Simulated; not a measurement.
# Te6Mo6Ag, PBE: a self-consistent calculation at fixed positions

Program: an electronic-structure code (development build), plane waves with its own PAW datasets. The cell is strained, with displaced atoms. It was generated, and needn't be a real material.

## Input

Lengths are in Å, energies in eV and positions fractional. Keys for the starting density, mixing and convergence are left out.

```yaml
crystal:
  lattice:
    - [-0.028468, 4.784389, -0.006607]
    - [8.856692, -2.446368, -0.023281]
    - [4.474449, -0.01573, -8.147745]
  atoms:
    - { symbol: Te, position: [0.863603, 0.737973, 0.634808] }
    - { symbol: Te, position: [0.177548, 0.238243, 0.339095] }
    - { symbol: Mo, position: [0.707355, 0.412579, 0.710835] }
    - { symbol: Mo, position: [0.269486, 0.573353, 0.289351] }
    - { symbol: Ag, position: [0.981881, 0.026272, 0.977476] }
    - { symbol: Mo, position: [0.833576, 0.694924, 0.378097] }
    - { symbol: Mo, position: [0.229084, 0.309186, 0.619945] }
    - { symbol: Te, position: [0.833808, 0.679099, 0.096195] }
    - { symbol: Te, position: [0.202822, 0.321559, 0.953546] }
    - { symbol: Te, position: [0.486783, 0.081218, 0.734062] }
    - { symbol: Te, position: [0.50461, 0.900329, 0.251699] }
    - { symbol: Mo, position: [0.690488, 0.387133, 0.437024] }
    - { symbol: Mo, position: [0.262514, 0.658409, 0.544654] }
kpoints:
  mp_grid: { grid: [4, 3, 3], shift: [0.5, 0.0, 0.5] }
magnetization:
  spin_polarized: false
scf:
  occupations: { method: fermi_dirac }
  lower_state_search: "off"
hamiltonian:
  pseudopotentials: { kind: paw }
  xc: pbe
basis:
  ecutwfc: 420
```

## Result

- Free energy: -79204.4779 eV per cell, -6092.6521 eV per atom (its zero depends on the PAW datasets)
- Energy extrapolated to zero smearing: -79204.3768 eV per cell
- Valence electrons: 199
- k-points at the start of the run: 18
- Spin: not polarised

Electrons near each atom are the smooth valence density's integral over a sphere (radii in Å: Te 1.40, Mo 1.40, Ag 1.40). The spheres may overlap, only waves up to 11 Å⁻¹ are summed, and the values aren't ionic charges.

| Atom | Electrons |
|---|---|
| Te 1 | 14.41 |
| Te 2 | 14.11 |
| Mo 3 | 12.73 |
| Mo 4 | 12.69 |
| Ag 5 | 18.14 |
| Mo 6 | 13.02 |
| Mo 7 | 12.82 |
| Te 8 | 14.23 |
| Te 9 | 14.10 |
| Te 10 | 14.24 |
| Te 11 | 14.30 |
| Mo 12 | 12.85 |
| Mo 13 | 12.83 |

Long-wave Fourier components of the smooth valence density, as its integral over the cell times exp(-iG·r), in electrons:

| h k l | d, Å | Re | Im |
|---|---|---|---|
| 0 0 1 | 8.134 | -24.2 | -4.63 |
| 0 1 1 | 7.800 | 58.4 | -2.82 |
| 0 1 0 | 7.737 | -18.2 | 0.04 |
| 0 1 2 | 4.643 | 17.1 | 1.37 |
| 0 1 -1 | 4.603 | 5.81 | -11.9 |
| 1 -1 0 | 4.586 | 29.1 | -7.90 |
| 1 0 0 | 4.555 | 12.1 | -4.14 |
| 0 2 1 | 4.421 | 20.2 | 3.53 |
| 1 -1 -1 | 4.260 | -0.97 | 14.2 |
| 1 0 1 | 4.246 | 11.6 | -0.43 |
| 0 0 2 | 4.067 | -2.06 | -1.58 |
| 0 2 2 | 3.900 | -15.1 | 7.94 |
| 0 2 0 | 3.869 | -19.6 | -5.08 |
| 1 -1 1 | 3.774 | 36.9 | 10.6 |

This state isn't known to be the ground state.
